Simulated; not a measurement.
# SeFe, r2SCAN: a self-consistent calculation at fixed positions

Program: an electronic-structure code (development build), plane waves with its own PAW datasets. The cell is a known structure type with other elements put in, then strained and with its atoms displaced. It was generated, and needn't be a real material.

## Input

Lengths are in Å, energies in eV and positions fractional. Keys for the starting density, mixing and convergence are left out.

```yaml
crystal:
  lattice:
    - [0.015106, 2.484754, 2.481258]
    - [2.479719, 0.010121, 2.486243]
    - [2.485751, 2.495771, 0.004089]
  atoms:
    - { symbol: Se, position: [0.01779, 0.009594, 0.998367] }
    - { symbol: Fe, position: [0.481417, 0.482004, 0.545569], spin: 4.0 }
kpoints:
  mp_grid: { grid: [6, 6, 6], shift: [0.5, 0.5, 0.5] }
magnetization:
  spin_polarized: true
scf:
  occupations: { method: fermi_dirac }
hamiltonian:
  pseudopotentials: { kind: paw }
  xc: r2scan
basis:
  ecutwfc: 500
```

## Result

- Free energy: -9963.8974 eV per cell, -4981.9487 eV per atom (its zero depends on the PAW datasets)
- Energy extrapolated to zero smearing: -9963.8706 eV per cell
- Valence electrons: 32
- k-points at the start of the run: 108
- Spin: collinear
- Total spin moment of the cell: about 3.1 μB

Electrons near each atom are the smooth valence density's integral over a sphere (radii in Å: Se 1.40, Fe 1.40). The spheres may overlap, only waves up to 11 Å⁻¹ are summed, and the values aren't ionic charges. The spin moments are the program's own, from other spheres that don't overlap.

| Atom | Electrons | Spin moment, μB |
|---|---|---|
| Se 1 | 15.45 | 0.06 |
| Fe 2 | 15.66 | 2.87 |

Long-wave Fourier components of the smooth valence density, as the integral over the cell of the density times exp(-iG·r), in electrons:

| h k l | d, Å | Re | Im |
|---|---|---|---|
| 1 1 1 | 2.876 | -0.64 | -1.09 |
| 0 0 1 | 2.869 | -0.07 | 3.29 |
| 0 1 0 | 2.860 | -0.45 | -1.91 |
| 1 0 0 | 2.853 | -0.50 | -2.49 |
| 1 0 1 | 2.485 | 19.4 | -2.68 |
| 1 1 0 | 2.482 | 19.2 | 0.71 |
| 0 1 1 | 2.475 | 19.4 | -2.22 |
| 1 1 2 | 1.761 | 13.8 | -3.55 |
| 0 1 -1 | 1.756 | 13.5 | 2.40 |
| 1 2 1 | 1.756 | 13.9 | -1.07 |
| 2 1 1 | 1.756 | 13.9 | -1.38 |
| 1 0 -1 | 1.749 | 13.4 | 2.06 |
| 1 -1 0 | 1.746 | 14.0 | -0.32 |
| 2 1 2 | 1.502 | -0.53 | -0.12 |

This state isn't known to be the ground state.
